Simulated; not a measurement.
# O6Li7Sb, a composed functional: a self-consistent calculation at fixed positions

Program: an electronic-structure code (development build), plane waves with its own PAW datasets. The cell is strained, with displaced atoms. It was generated, and needn't be a real material. It carries a charge of -1 e.

## Input

Lengths are in Å, energies in eV and positions fractional. Keys for the starting density, mixing and convergence are left out.

```yaml
crystal:
  lattice:
    - [5.330399, 0.041945, 0.07352]
    - [-2.628874, 4.554719, 0.076116]
    - [0.044328, -2.928941, 4.959727]
  atoms:
    - { symbol: O, position: [0.39732, 0.203552, 0.239723] }
    - { symbol: O, position: [0.039345, 0.441954, 0.242878] }
    - { symbol: O, position: [0.790595, 0.849811, 0.249012] }
    - { symbol: Li, position: [0.434163, 0.576285, 0.317993] }
    - { symbol: Li, position: [0.754454, 0.206947, 0.333192] }
    - { symbol: Li, position: [0.134274, 0.881518, 0.328131] }
    - { symbol: O, position: [0.873506, 0.521154, 0.750914] }
    - { symbol: O, position: [0.244301, 0.132561, 0.744676] }
    - { symbol: O, position: [0.612549, 0.873218, 0.751981] }
    - { symbol: Li, position: [0.510814, 0.425542, 0.666848] }
    - { symbol: Li, position: [0.218994, 0.754036, 0.676483] }
    - { symbol: Li, position: [0.936281, 0.146721, 0.68076] }
    - { symbol: Li, position: [0.670452, 0.339296, 0.009159] }
    - { symbol: Sb, position: [0.004169, 0.000954, 0.993935] }
kpoints:
  mp_grid: { grid: [4, 5, 4], shift: [0.0, 0.5, 0.5] }
magnetization:
  spin_polarized: false
scf:
  occupations: { method: fermi_dirac }
  lower_state_search: "off"
hamiltonian:
  pseudopotentials: { kind: paw }
  xc: { exchange: { rpbe: 0.68, rpw86: 0.32 }, correlation: lda }
total_charge: -1
basis:
  ecutwfc: 420
```

## Result

- Free energy: -11492.7916 eV per cell, -820.9137 eV per atom (its zero depends on the PAW datasets)
- Energy extrapolated to zero smearing: -11492.7448 eV per cell
- Valence electrons: 73
- k-points at the start of the run: 40
- Spin: not polarised

Electrons near each atom are the smooth valence density's integral over a sphere (radii in Å: O 0.95, Li 1.40, Sb 1.40). The spheres may overlap, only waves up to 11 Å⁻¹ are summed, and the values aren't ionic charges.

| Atom | Electrons |
|---|---|
| O 1 | 5.87 |
| O 2 | 5.88 |
| O 3 | 5.86 |
| Li 4 | 4.63 |
| Li 5 | 4.78 |
| Li 6 | 4.37 |
| O 7 | 5.87 |
| O 8 | 5.90 |
| O 9 | 5.81 |
| Li 10 | 4.71 |
| Li 11 | 4.63 |
| Li 12 | 4.62 |
| Li 13 | 3.54 |
| Sb 14 | 13.95 |

Long-wave Fourier components of the smooth valence density, as the integral over the cell of the density times exp(-iG·r), in electrons:

| h k l | d, Å | Re | Im |
|---|---|---|---|
| 0 0 1 | 5.029 | 8.21 | 0.38 |
| 1 0 0 | 4.490 | 12.1 | 2.91 |
| 1 -1 0 | 4.379 | 12.6 | -3.92 |
| 0 1 -1 | 4.317 | 12.3 | -4.30 |
| 0 1 0 | 3.996 | 10.9 | -4.15 |
| 1 -1 1 | 3.909 | 11.4 | -2.86 |
| 1 0 -1 | 3.866 | 9.96 | 3.29 |
| 1 0 1 | 2.996 | 7.49 | 0.88 |
| 1 -1 -1 | 2.912 | 6.00 | -1.29 |
| 0 1 -2 | 2.842 | 7.75 | -1.53 |
| 2 -1 0 | 2.664 | -6.53 | -1.80 |
| 1 1 -1 | 2.663 | -6.70 | 0.04 |
| 1 -2 1 | 2.629 | -8.73 | -1.00 |
| 0 1 1 | 2.576 | 4.86 | 0.20 |

This state isn't known to be the ground state.
